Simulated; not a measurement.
# Fe2Si2O6, r2SCAN: a self-consistent calculation at fixed positions

Program: an electronic-structure code (development build), plane waves with its own PAW datasets. The cell is strained, with displaced atoms. It was generated, and needn't be a real material.

## Input

Lengths are in Å, energies in eV and positions fractional. Keys for the starting density, mixing and convergence are left out.

```yaml
crystal:
  lattice:
    - [-0.00944, 5.51015, 0.003053]
    - [5.064948, -2.763762, 0.013489]
    - [-0.007432, -0.001391, -2.508001]
  atoms:
    - { symbol: Fe, position: [0.502912, 0.499461, 0.019191] }
    - { symbol: Fe, position: [0.005327, 0.506352, 0.011975] }
    - { symbol: Si, position: [0.013723, 0.004744, 0.006217] }
    - { symbol: Si, position: [0.492591, 2.8e-05, 0.488252] }
    - { symbol: O, position: [0.697472, 0.002118, 0.011581] }
    - { symbol: O, position: [0.299215, 0.989976, 0.994271] }
    - { symbol: O, position: [0.336066, 0.671586, 0.498929] }
    - { symbol: O, position: [0.65931, 0.324616, 0.499822] }
    - { symbol: O, position: [0.11866, 0.228081, 0.500058] }
    - { symbol: O, position: [0.876904, 0.779627, 0.507443] }
kpoints:
  mp_grid: { grid: [4, 4, 7], shift: [0.0, 0.5, 0.5] }
magnetization:
  spin_polarized: false
scf:
  occupations: { method: fermi_dirac, width: 0.0252 }
  lower_state_search: "off"
hamiltonian:
  pseudopotentials: { kind: paw }
  xc: r2scan
basis:
  ecutwfc: 500
```

## Result

- Free energy: -13658.5854 eV per cell, -1365.8585 eV per atom (its zero depends on the PAW datasets)
- Energy extrapolated to zero smearing: -13658.5806 eV per cell
- Valence electrons: 76
- k-points at the start of the run: 56
- Spin: not polarised

Electrons near each atom are the smooth valence density's integral over a sphere (radii in Å: Fe 1.40, Si 1.40, O 0.95). The spheres may overlap, only waves up to 11 Å⁻¹ are summed, and the values aren't ionic charges.

| Atom | Electrons |
|---|---|
| Fe 1 | 16.00 |
| Fe 2 | 15.93 |
| Si 3 | 8.58 |
| Si 4 | 9.29 |
| O 5 | 6.22 |
| O 6 | 6.34 |
| O 7 | 5.97 |
| O 8 | 5.97 |
| O 9 | 6.09 |
| O 10 | 6.08 |

Long-wave Fourier components of the smooth valence density, as the integral over the cell of the density times exp(-iG·r), in electrons:

| h k l | d, Å | Re | Im |
|---|---|---|---|
| 0 1 0 | 5.060 | -15.4 | 0.61 |
| 1 -1 0 | 4.846 | -0.68 | -0.21 |
| 1 0 0 | 4.832 | -1.25 | -0.46 |
| 1 -2 0 | 2.881 | 1.24 | 0.57 |
| 1 1 0 | 2.873 | 1.35 | 0.77 |
| 2 -1 0 | 2.755 | -10.0 | 1.28 |
| 0 2 0 | 2.530 | 17.5 | -0.13 |
| 0 0 1 | 2.508 | 12.3 | -2.07 |
| 2 -2 0 | 2.423 | 13.5 | -0.04 |
| 2 0 0 | 2.416 | 11.7 | -1.31 |
| 0 1 -1 | 2.252 | -9.20 | -1.12 |
| 0 1 1 | 2.242 | -9.46 | 2.28 |
| 1 0 -1 | 2.229 | -3.44 | -0.84 |
| 1 -1 1 | 2.229 | -3.71 | -0.66 |

This state isn't known to be the ground state. Spin polarisation was switched off, and a magnetic state may lie much lower.
